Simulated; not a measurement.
# Gd2Cl2S4H4, a composed functional: a self-consistent calculation at fixed positions

Program: an electronic-structure code (development build), plane waves with its own PAW datasets. The cell is a known structure type with other elements put in, at an estimated volume. It was generated, and needn't be a real material.

## Input

Lengths are in Å, energies in eV and positions fractional. Keys for the starting density, mixing and convergence are left out.

```yaml
crystal:
  lattice:
    - [6.786078, 0.0, 0.0]
    - [0.0, 4.125452, 0.0]
    - [-2.658957, 0.0, 6.899805]
  atoms:
    - { symbol: Gd, position: [0.3019, 0.25, 0.12583] }
    - { symbol: Gd, position: [0.6981, 0.75, 0.87417] }
    - { symbol: Cl, position: [0.2433, 0.75, 0.436] }
    - { symbol: Cl, position: [0.7567, 0.25, 0.564] }
    - { symbol: S, position: [0.0975, 0.75, 0.9151] }
    - { symbol: S, position: [0.9025, 0.25, 0.0849] }
    - { symbol: H, position: [0.1141, 0.75, 0.7757] }
    - { symbol: H, position: [0.8859, 0.25, 0.2243] }
    - { symbol: S, position: [0.5661, 0.75, 0.1631] }
    - { symbol: S, position: [0.4339, 0.25, 0.8369] }
    - { symbol: H, position: [0.6942, 0.75, 0.301] }
    - { symbol: H, position: [0.3058, 0.25, 0.699] }
kpoints:
  mp_grid: { grid: [3, 4, 3], shift: [0.5, 0.0, 0.0] }
magnetization:
  spin_polarized: false
scf:
  occupations: { method: fermi_dirac }
  lower_state_search: standard
hamiltonian:
  pseudopotentials: { kind: paw }
  xc: { exchange: r2scan, correlation: pbesol }
basis:
  ecutwfc: 500
```

## Result

- Free energy: -24577.6957 eV per cell, -2048.1413 eV per atom (its zero depends on the PAW datasets)
- Energy extrapolated to zero smearing: -24577.5529 eV per cell
- Valence electrons: 78
- k-points at the start of the run: 19 (the crystal's symmetry wasn't imposed)
- Spin: not polarised

Electrons near each atom are the smooth valence density's integral over a sphere (radii in Å: Gd 1.40, Cl 1.28, S 1.32, H 0.66). The spheres may overlap, only waves up to 11 Å⁻¹ are summed, and the values aren't ionic charges.

| Atom | Electrons |
|---|---|
| Gd 1 | 15.89 |
| Gd 2 | 15.89 |
| Cl 3 | 6.21 |
| Cl 4 | 6.21 |
| S 5 | 6.03 |
| S 6 | 6.03 |
| H 7 | 1.09 |
| H 8 | 1.09 |
| S 9 | 6.02 |
| S 10 | 6.02 |
| H 11 | 1.09 |
| H 12 | 1.09 |

Long-wave Fourier components of the smooth valence density, as its integral over the cell times exp(-iG·r), in electrons:

| h k l | d, Å | Re | Im |
|---|---|---|---|
| 0 0 1 | 6.900 | 24.6 | 0.00 |
| 1 0 0 | 6.332 | -9.61 | 0.00 |
| 1 0 -1 | 5.824 | 11.4 | 0.00 |
| 1 0 1 | 4.003 | -17.9 | 0.00 |
| 1 0 -2 | 3.626 | 16.2 | 0.00 |
| 0 1 1 | 3.541 | -11.0 | -0.03 |
| 0 1 -1 | 3.541 | 11.0 | 0.03 |
| 1 1 0 | 3.457 | -12.9 | -0.04 |
| 1 -1 0 | 3.457 | 12.9 | -0.04 |
| 0 0 2 | 3.450 | 3.69 | 0.00 |
| 2 0 -1 | 3.374 | -9.97 | 0.00 |
| 1 1 -1 | 3.366 | -16.7 | -0.03 |
| 1 -1 -1 | 3.366 | 16.7 | -0.03 |
| 2 0 0 | 3.166 | -19.8 | 0.00 |

This state isn't known to be the ground state.
